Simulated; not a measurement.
# ScMn4Al8, r2SCAN: a self-consistent calculation at fixed positions

Program: an electronic-structure code (development build), plane waves with its own PAW datasets. The cell is strained, with displaced atoms. It was generated, and needn't be a real material.

## Input

Lengths are in Å, energies in eV and positions fractional. Keys for the starting density, mixing and convergence are left out.

```yaml
crystal:
  lattice:
    - [-0.026684, 0.051015, 5.13656]
    - [4.386739, -4.47369, 2.500959]
    - [4.381057, 4.441324, -2.547199]
  atoms:
    - { symbol: Sc, position: [0.015005, 0.999302, 0.013774] }
    - { symbol: Mn, position: [0.474743, 0.026161, 0.488495] }
    - { symbol: Mn, position: [0.517216, 0.508498, 0.002945] }
    - { symbol: Mn, position: [0.000426, 0.030872, 0.504057] }
    - { symbol: Mn, position: [0.973593, 0.52324, 0.984177] }
    - { symbol: Al, position: [0.518053, 0.815544, 0.809778] }
    - { symbol: Al, position: [0.307937, 0.200513, 0.760937] }
    - { symbol: Al, position: [0.504406, 0.233797, 0.254506] }
    - { symbol: Al, position: [0.747978, 0.773435, 0.195937] }
    - { symbol: Al, position: [0.965211, 0.366305, 0.317626] }
    - { symbol: Al, position: [0.36831, 0.641985, 0.340098] }
    - { symbol: Al, position: [0.958758, 0.685162, 0.690543] }
    - { symbol: Al, position: [0.676056, 0.36171, 0.660759] }
kpoints:
  mp_grid: { grid: [4, 3, 3], shift: [0.5, 0.5, 0.5] }
magnetization:
  spin_polarized: false
scf:
  occupations: { method: fermi_dirac }
  lower_state_search: "off"
hamiltonian:
  pseudopotentials: { kind: paw }
  xc: r2scan
basis:
  ecutwfc: 500
```

## Result

- Free energy: -22079.7090 eV per cell, -1698.4392 eV per atom (its zero depends on the PAW datasets)
- Energy extrapolated to zero smearing: -22079.5623 eV per cell
- Valence electrons: 95
- k-points at the start of the run: 18
- Spin: not polarised

Electrons near each atom are the smooth valence density's integral over a sphere (radii in Å: Sc 1.40, Mn 1.40, Al 1.40). The spheres may overlap, only waves up to 11 Å⁻¹ are summed, and the values aren't ionic charges.

| Atom | Electrons |
|---|---|
| Sc 1 | 9.39 |
| Mn 2 | 14.80 |
| Mn 3 | 14.77 |
| Mn 4 | 14.72 |
| Mn 5 | 14.94 |
| Al 6 | 2.48 |
| Al 7 | 2.45 |
| Al 8 | 2.39 |
| Al 9 | 2.46 |
| Al 10 | 2.24 |
| Al 11 | 2.16 |
| Al 12 | 2.20 |
| Al 13 | 2.26 |

Long-wave Fourier components of the smooth valence density, as its integral over the cell times exp(-iG·r), in electrons:

| h k l | d, Å | Re | Im |
|---|---|---|---|
| 0 1 0 | 6.290 | 6.28 | -1.82 |
| 0 0 1 | 6.246 | 7.07 | -0.32 |
| 1 0 0 | 4.495 | 5.95 | 1.95 |
| 0 1 -1 | 4.482 | -39.2 | 9.33 |
| 1 0 -1 | 4.452 | 6.96 | 2.91 |
| 1 1 -1 | 4.419 | 5.74 | 1.17 |
| 1 1 0 | 4.411 | 5.30 | -5.53 |
| 0 1 1 | 4.384 | -40.1 | 6.62 |
| 1 -1 0 | 3.192 | 7.38 | -6.63 |
| 1 0 1 | 3.165 | 5.87 | 5.91 |
| 1 -1 -1 | 3.158 | 6.02 | -2.19 |
| 0 2 0 | 3.145 | 44.7 | -11.5 |
| 1 1 -2 | 3.126 | 6.96 | 0.82 |
| 1 2 -1 | 3.123 | 6.36 | 0.99 |

This state isn't known to be the ground state.
